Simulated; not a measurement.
# H2ScSe2, PBE: a self-consistent calculation at fixed positions

Program: an electronic-structure code (development build), plane waves with its own PAW datasets. The cell is a known structure type with other elements put in, at an estimated volume. It was generated, and needn't be a real material.

## Input

Lengths are in Å, energies in eV and positions fractional. Keys for the starting density, mixing and convergence are left out.

```yaml
crystal:
  lattice:
    - [2.251193, 3.899179, 0.0]
    - [-2.251193, 3.899179, 0.0]
    - [0.0, 0.0, 4.870742]
  atoms:
    - { symbol: H, position: [0.3333, 0.3334, 0.1232] }
    - { symbol: H, position: [0.6667, 0.6666, 0.8768] }
    - { symbol: Sc, position: [0.0, 0.0, 0.0] }
    - { symbol: Se, position: [0.3333, 0.3334, 0.468] }
    - { symbol: Se, position: [0.6667, 0.6666, 0.532] }
kpoints:
  mp_grid: { grid: [5, 5, 4], shift: [0.0, 0.0, 0.5] }
magnetization:
  spin_polarized: false
scf:
  occupations: { method: gaussian, width: 0.0515 }
  lower_state_search: "off"
hamiltonian:
  pseudopotentials: { kind: paw }
  xc: pbe
basis:
  ecutwfc: 420
```

## Result

- Free energy: -13102.8693 eV per cell, -2620.5739 eV per atom (its zero depends on the PAW datasets)
- Energy extrapolated to zero smearing: -13102.8659 eV per cell
- Valence electrons: 45
- k-points at the start of the run: 30
- Spin: not polarised

Electrons near each atom are the smooth valence density's integral over a sphere (radii in Å: H 0.66, Sc 1.40, Se 1.40). The spheres may overlap, only waves up to 11 Å⁻¹ are summed, and the values aren't ionic charges.

| Atom | Electrons |
|---|---|
| H 1 | 0.61 |
| H 2 | 0.61 |
| Sc 3 | 9.18 |
| Se 4 | 15.04 |
| Se 5 | 15.04 |

Long-wave Fourier components of the smooth valence density, as its integral over the cell times exp(-iG·r), in electrons:

| h k l | d, Å | Re | Im |
|---|---|---|---|
| 0 0 1 | 4.871 | -16.9 | 0.00 |
| 0 1 0 | 3.899 | -5.77 | 0.00 |
| 1 1 0 | 3.899 | -5.76 | 0.00 |
| 1 0 0 | 3.899 | -5.76 | 0.00 |
| 0 1 1 | 3.044 | 12.0 | 0.00 |
| 0 1 -1 | 3.044 | 21.1 | 0.00 |
| 1 0 1 | 3.044 | 12.0 | 0.00 |
| 1 0 -1 | 3.044 | 21.1 | 0.00 |
| 1 1 1 | 3.044 | 21.1 | 0.00 |
| 1 1 -1 | 3.044 | 12.0 | 0.00 |
| 0 0 2 | 2.435 | 22.5 | 0.00 |
| 1 2 0 | 2.251 | 23.1 | 0.00 |
| 1 -1 0 | 2.251 | 23.1 | 0.00 |
| 2 1 0 | 2.251 | 23.1 | 0.00 |

This state isn't known to be the ground state.
